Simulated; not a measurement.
# Bi2Ta2O8Br, PBEsol: a self-consistent calculation at fixed positions

Program: an electronic-structure code (development build), plane waves with its own PAW datasets. The cell is a crystal's, with a point defect. It was generated, and needn't be a real material.

## Input

Lengths are in Å, energies in eV and positions fractional. Keys for the starting density, mixing and convergence are left out.

```yaml
crystal:
  lattice:
    - [4.267084, 0.004405, 0.017417]
    - [2.125088, -8.230945, 0.069661]
    - [-0.025007, 0.045605, -6.134269]
  atoms:
    - { symbol: Bi, position: [0.289027, 0.370936, 0.742346] }
    - { symbol: Bi, position: [0.709738, 0.65236, 0.251157] }
    - { symbol: Ta, position: [0.069618, 0.835811, 0.767599] }
    - { symbol: Ta, position: [0.959238, 0.154471, 0.248621] }
    - { symbol: O, position: [0.991634, 0.00632, 0.010404] }
    - { symbol: O, position: [0.992424, 0.021994, 0.498022] }
    - { symbol: O, position: [0.608246, 0.782223, 0.747183] }
    - { symbol: O, position: [0.389108, 0.211074, 0.242562] }
    - { symbol: O, position: [0.168674, 0.648216, 0.525589] }
    - { symbol: O, position: [0.812223, 0.359833, 0.994371] }
    - { symbol: O, position: [0.849357, 0.363308, 0.504454] }
    - { symbol: O, position: [0.21049, 0.647545, 0.971052] }
    - { symbol: Br, position: [0.546929, 0.945145, 0.380028] }
kpoints:
  mp_grid: { grid: [4, 3, 3], shift: [0.5, 0.5, 0.5] }
magnetization:
  spin_polarized: false
scf:
  occupations: { method: fermi_dirac }
  lower_state_search: "off"
hamiltonian:
  pseudopotentials: { kind: paw }
  xc: pbesol
basis:
  ecutwfc: 420
```

## Result

- Free energy: -51317.3341 eV per cell, -3947.4872 eV per atom (its zero depends on the PAW datasets)
- Energy extrapolated to zero smearing: -51317.2400 eV per cell
- Valence electrons: 111
- k-points at the start of the run: 18
- Spin: not polarised

Electrons near each atom are the smooth valence density's integral over a sphere (radii in Å: Bi 1.40, Ta 1.40, O 0.95, Br 1.40). The spheres may overlap, only waves up to 11 Å⁻¹ are summed, and the values aren't ionic charges.

| Atom | Electrons |
|---|---|
| Bi 1 | 12.35 |
| Bi 2 | 12.47 |
| Ta 3 | 11.10 |
| Ta 4 | 11.50 |
| O 5 | 5.73 |
| O 6 | 5.71 |
| O 7 | 5.55 |
| O 8 | 5.58 |
| O 9 | 5.52 |
| O 10 | 5.45 |
| O 11 | 5.48 |
| O 12 | 5.54 |
| Br 13 | 6.28 |

Long-wave Fourier components of the smooth valence density, as its integral over the cell times exp(-iG·r), in electrons:

| h k l | d, Å | Re | Im |
|---|---|---|---|
| 0 1 0 | 8.232 | 0.81 | 3.14 |
| 0 0 1 | 6.134 | -3.34 | -2.12 |
| 0 1 -1 | 4.954 | 7.19 | 7.01 |
| 0 1 1 | 4.884 | -11.5 | -7.00 |
| 1 0 0 | 4.133 | 18.0 | -0.14 |
| 1 1 0 | 4.128 | 8.35 | -1.91 |
| 0 2 0 | 4.116 | -11.6 | 1.06 |
| 1 1 -1 | 3.443 | 24.0 | -4.02 |
| 0 2 -1 | 3.442 | 29.3 | 0.72 |
| 1 0 -1 | 3.434 | -16.7 | -2.92 |
| 1 0 1 | 3.421 | 18.7 | 1.37 |
| 1 1 1 | 3.406 | -12.6 | 5.38 |
| 0 2 1 | 3.395 | -33.7 | -1.80 |
| 1 -1 0 | 3.372 | 11.4 | 4.82 |

This state isn't known to be the ground state.
